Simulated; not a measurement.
# Te16Ba4In8, a composed functional: a self-consistent calculation at fixed positions

Program: an electronic-structure code (development build), plane waves with its own PAW datasets. The cell is a slab in vacuum. It was generated, and needn't be a real material.

## Input

Lengths are in Å, energies in eV and positions fractional. Keys for the starting density, mixing and convergence are left out.

```yaml
crystal:
  lattice:
    - [6.651879, 0.0, 0.0]
    - [-3.321939, 5.876176, 0.0]
    - [0.0, 0.0, 32.970461]
  atoms:
    - { symbol: Te, position: [0.65896, 0.785554, 0.320779] }
    - { symbol: Te, position: [0.648812, 0.795495, 0.678989] }
    - { symbol: Te, position: [0.345629, 0.186219, 0.325061] }
    - { symbol: Te, position: [0.33084, 0.183308, 0.679617] }
    - { symbol: Te, position: [0.803584, 0.655108, 0.145351] }
    - { symbol: Te, position: [0.778049, 0.646448, 0.502277] }
    - { symbol: Te, position: [0.192733, 0.346536, 0.143421] }
    - { symbol: Te, position: [0.161639, 0.322317, 0.501531] }
    - { symbol: Ba, position: [0.482892, 0.494289, 0.235213] }
    - { symbol: Ba, position: [0.491025, 0.488105, 0.593051] }
    - { symbol: Ba, position: [0.484966, 0.500834, 0.050861] }
    - { symbol: Ba, position: [0.479897, 0.49252, 0.411989] }
    - { symbol: Te, position: [0.496996, 0.018708, 0.210376] }
    - { symbol: Te, position: [0.498245, 0.006671, 0.569236] }
    - { symbol: Te, position: [0.986094, 0.500017, 0.261651] }
    - { symbol: Te, position: [0.983131, 0.466561, 0.617022] }
    - { symbol: Te, position: [0.474372, 0.978844, 0.080629] }
    - { symbol: Te, position: [0.477702, 0.984113, 0.434033] }
    - { symbol: Te, position: [0.979754, 0.501237, 0.030954] }
    - { symbol: Te, position: [0.00836, 0.481845, 0.390853] }
    - { symbol: In, position: [0.228405, 0.744566, 0.323212] }
    - { symbol: In, position: [0.212273, 0.764336, 0.680233] }
    - { symbol: In, position: [0.742173, 0.260283, 0.322173] }
    - { symbol: In, position: [0.738407, 0.229609, 0.681949] }
    - { symbol: In, position: [0.732582, 0.228549, 0.146588] }
    - { symbol: In, position: [0.744753, 0.219521, 0.501201] }
    - { symbol: In, position: [0.240409, 0.7752, 0.148575] }
    - { symbol: In, position: [0.204488, 0.751084, 0.502097] }
kpoints:
  mp_grid: { grid: [3, 3, 1], shift: [0.5, 0.5, 0.0] }
magnetization:
  spin_polarized: false
scf:
  occupations: { method: cold, width: 0.0202 }
  lower_state_search: "off"
hamiltonian:
  pseudopotentials: { kind: paw }
  xc:
    exchange: { pbe: { weight: 1.0, kappa: 0.498, mu: 0.1935 } }
    correlation: pbesol
basis:
  ecutwfc: 420
```

## Result

- Free energy: -179679.1426 eV per cell, -6417.1122 eV per atom (its zero depends on the PAW datasets)
- Energy extrapolated to zero smearing: -179679.1428 eV per cell
- Valence electrons: 400
- k-points at the start of the run: 5
- Spin: not polarised

Electrons near each atom are the smooth valence density's integral over a sphere (radii in Å: Te 1.40, Ba 1.40, In 1.40). The spheres may overlap, only waves up to 11 Å⁻¹ are summed, and the values aren't ionic charges.

| Atom | Electrons |
|---|---|
| Te 1 | 14.20 |
| Te 2 | 14.17 |
| Te 3 | 14.35 |
| Te 4 | 14.28 |
| Te 5 | 14.25 |
| Te 6 | 14.27 |
| Te 7 | 14.20 |
| Te 8 | 14.28 |
| Ba 9 | 7.39 |
| Ba 10 | 7.39 |
| Ba 11 | 7.34 |
| Ba 12 | 7.40 |
| Te 13 | 14.29 |
| Te 14 | 14.18 |
| Te 15 | 14.30 |
| Te 16 | 14.20 |
| Te 17 | 14.17 |
| Te 18 | 14.17 |
| Te 19 | 14.04 |
| Te 20 | 14.21 |
| In 21 | 11.64 |
| In 22 | 11.54 |
| In 23 | 11.73 |
| In 24 | 11.59 |
| In 25 | 11.65 |
| In 26 | 11.66 |
| In 27 | 11.68 |
| In 28 | 11.57 |

Long-wave Fourier components of the smooth valence density, as its integral over the cell times exp(-iG·r), in electrons:

| h k l | d, Å | Re | Im |
|---|---|---|---|
| 0 0 1 | 32.971 | -99.7 | -98.5 |
| 0 0 2 | 16.485 | -3.54 | -87.5 |
| 0 0 3 | 10.990 | 20.2 | -19.6 |
| 0 0 4 | 8.243 | -22.7 | 8.14 |
| 0 0 5 | 6.594 | -73.9 | -0.18 |
| 0 1 0 | 5.876 | -33.9 | -4.07 |
| 1 0 0 | 5.791 | -34.0 | -1.52 |
| 1 -1 0 | 5.787 | -99.9 | -9.88 |
| 0 1 1 | 5.785 | 0.35 | 24.2 |
| 0 1 -1 | 5.785 | -2.24 | -14.1 |
| 1 0 1 | 5.703 | 8.99 | 6.58 |
| 1 0 -1 | 5.703 | 13.1 | -7.17 |
| 1 -1 1 | 5.700 | 14.1 | 28.7 |
| 1 -1 -1 | 5.700 | 22.5 | -32.0 |

This state isn't known to be the ground state.
